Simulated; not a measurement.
# Si2S2Zr2, BLYP: a self-consistent calculation at fixed positions

Program: an electronic-structure code (development build), plane waves with its own PAW datasets. The cell is strained, with displaced atoms. It was generated, and needn't be a real material.

## Input

Lengths are in Å, energies in eV and positions fractional. Keys for the starting density, mixing and convergence are left out.

```yaml
crystal:
  lattice:
    - [3.47288, 0.003055, -0.001688]
    - [0.003055, 3.469259, 0.001522]
    - [-0.003838, 0.00346, 7.896117]
  atoms:
    - { symbol: Si, position: [0.970814, 0.057179, 0.009384] }
    - { symbol: Si, position: [0.486814, 0.497117, 0.008909] }
    - { symbol: S, position: [0.962662, 0.484978, 0.619722] }
    - { symbol: S, position: [0.540436, 0.040798, 0.388189] }
    - { symbol: Zr, position: [0.99372, 0.476262, 0.274106] }
    - { symbol: Zr, position: [0.443873, 0.070878, 0.709708] }
kpoints:
  mp_grid: { grid: [5, 5, 3], shift: [0.5, 0.0, 0.5] }
magnetization:
  spin_polarized: false
scf:
  occupations: { method: fermi_dirac }
  lower_state_search: "off"
hamiltonian:
  pseudopotentials: { kind: paw }
  xc: blyp
basis:
  ecutwfc: 420
```

## Result

- Free energy: -11489.3176 eV per cell, -1914.8863 eV per atom (its zero depends on the PAW datasets)
- Energy extrapolated to zero smearing: -11489.3030 eV per cell
- Valence electrons: 44
- k-points at the start of the run: 38
- Spin: not polarised

Electrons near each atom are the smooth valence density's integral over a sphere (radii in Å: Si 1.40, S 1.32, Zr 1.40). The spheres may overlap, only waves up to 11 Å⁻¹ are summed, and the values aren't ionic charges.

| Atom | Electrons |
|---|---|
| Si 1 | 3.83 |
| Si 2 | 3.80 |
| S 3 | 5.76 |
| S 4 | 5.71 |
| Zr 5 | 10.37 |
| Zr 6 | 10.36 |

Long-wave Fourier components of the smooth valence density, as its integral over the cell times exp(-iG·r), in electrons:

| h k l | d, Å | Re | Im |
|---|---|---|---|
| 0 0 1 | 7.896 | -5.49 | -0.41 |
| 0 0 2 | 3.948 | -9.43 | -1.97 |
| 1 0 0 | 3.473 | 0.45 | -0.36 |
| 0 1 0 | 3.469 | -0.83 | -5.88 |
| 1 0 -1 | 3.180 | -1.81 | 7.83 |
| 1 0 1 | 3.178 | 3.04 | -8.69 |
| 0 1 1 | 3.177 | 0.78 | 9.01 |
| 0 1 -1 | 3.175 | -2.02 | -6.83 |
| 0 0 3 | 2.632 | 9.36 | 0.41 |
| 1 0 -2 | 2.609 | 0.05 | 1.81 |
| 0 1 2 | 2.607 | 0.37 | 2.65 |
| 1 0 2 | 2.606 | -1.82 | 1.22 |
| 0 1 -2 | 2.605 | 1.49 | 1.78 |
| 1 1 0 | 2.457 | -11.1 | -0.19 |

This state isn't known to be the ground state.
